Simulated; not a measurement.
# Cs2H6B6, PBE: a self-consistent calculation at fixed positions

Program: an electronic-structure code (development build), plane waves with its own PAW datasets. The cell is strained, with displaced atoms. It was generated, and needn't be a real material.

## Input

Lengths are in Å, energies in eV and positions fractional. Keys for the starting density, mixing and convergence are left out.

```yaml
crystal:
  lattice:
    - [0.070956, 4.546721, 4.782724]
    - [4.670452, 0.08571, 4.76797]
    - [4.804988, 4.666503, -0.048826]
  atoms:
    - { symbol: Cs, position: [0.241367, 0.259155, 0.239497] }
    - { symbol: Cs, position: [0.754543, 0.767427, 0.718407] }
    - { symbol: H, position: [0.782688, 0.240268, 0.24116] }
    - { symbol: H, position: [0.224649, 0.756997, 0.253569] }
    - { symbol: H, position: [0.225189, 0.755134, 0.771145] }
    - { symbol: H, position: [0.747878, 0.256673, 0.761151] }
    - { symbol: H, position: [0.253605, 0.228068, 0.754591] }
    - { symbol: H, position: [0.760914, 0.742008, 0.257004] }
    - { symbol: B, position: [0.868953, 0.12896, 0.128096] }
    - { symbol: B, position: [0.131432, 0.889046, 0.095098] }
    - { symbol: B, position: [0.103199, 0.882863, 0.882849] }
    - { symbol: B, position: [0.897639, 0.10704, 0.883796] }
    - { symbol: B, position: [0.100515, 0.124648, 0.865939] }
    - { symbol: B, position: [0.863582, 0.882483, 0.130657] }
kpoints:
  mp_grid: { grid: [4, 4, 3], shift: [0.0, 0.5, 0.0] }
magnetization:
  spin_polarized: false
scf:
  occupations: { method: cold, width: 0.0124 }
hamiltonian:
  pseudopotentials: { kind: paw }
  xc: pbe
basis:
  ecutwfc: 420
```

## Result

- Free energy: -12371.8881 eV per cell, -883.7063 eV per atom (its zero depends on the PAW datasets)
- Energy extrapolated to zero smearing: -12371.8881 eV per cell
- Valence electrons: 42
- k-points at the start of the run: 24
- Spin: not polarised

Electrons near each atom are the smooth valence density's integral over a sphere (radii in Å: Cs 1.40, H 0.66, B 1.15). The spheres may overlap, only waves up to 11 Å⁻¹ are summed, and the values aren't ionic charges.

| Atom | Electrons |
|---|---|
| Cs 1 | 6.69 |
| Cs 2 | 6.69 |
| H 3 | 0.88 |
| H 4 | 0.80 |
| H 5 | 0.84 |
| H 6 | 0.76 |
| H 7 | 0.75 |
| H 8 | 0.80 |
| B 9 | 4.04 |
| B 10 | 4.20 |
| B 11 | 4.55 |
| B 12 | 4.72 |
| B 13 | 4.43 |
| B 14 | 3.93 |

Long-wave Fourier components of the smooth valence density, as its integral over the cell times exp(-iG·r), in electrons:

| h k l | d, Å | Re | Im |
|---|---|---|---|
| 0 0 1 | 5.528 | 10.1 | 0.06 |
| 1 1 1 | 5.454 | 11.2 | 0.41 |
| 1 0 0 | 5.338 | 11.7 | 0.39 |
| 0 1 0 | 5.317 | 11.2 | -0.19 |
| 1 1 0 | 4.799 | 0.16 | 0.66 |
| 0 1 1 | 4.698 | 0.01 | -0.24 |
| 1 0 1 | 4.560 | 0.65 | -1.10 |
| 1 0 -1 | 3.380 | 9.51 | -1.31 |
| 1 1 2 | 3.347 | 9.55 | 2.03 |
| 1 2 1 | 3.336 | 9.64 | -0.30 |
| 0 1 -1 | 3.317 | 9.53 | -1.70 |
| 2 1 1 | 3.295 | 9.80 | 0.77 |
| 1 -1 0 | 3.202 | 9.12 | 0.75 |
| 1 1 -1 | 2.903 | 3.33 | -0.55 |

This state isn't known to be the ground state.
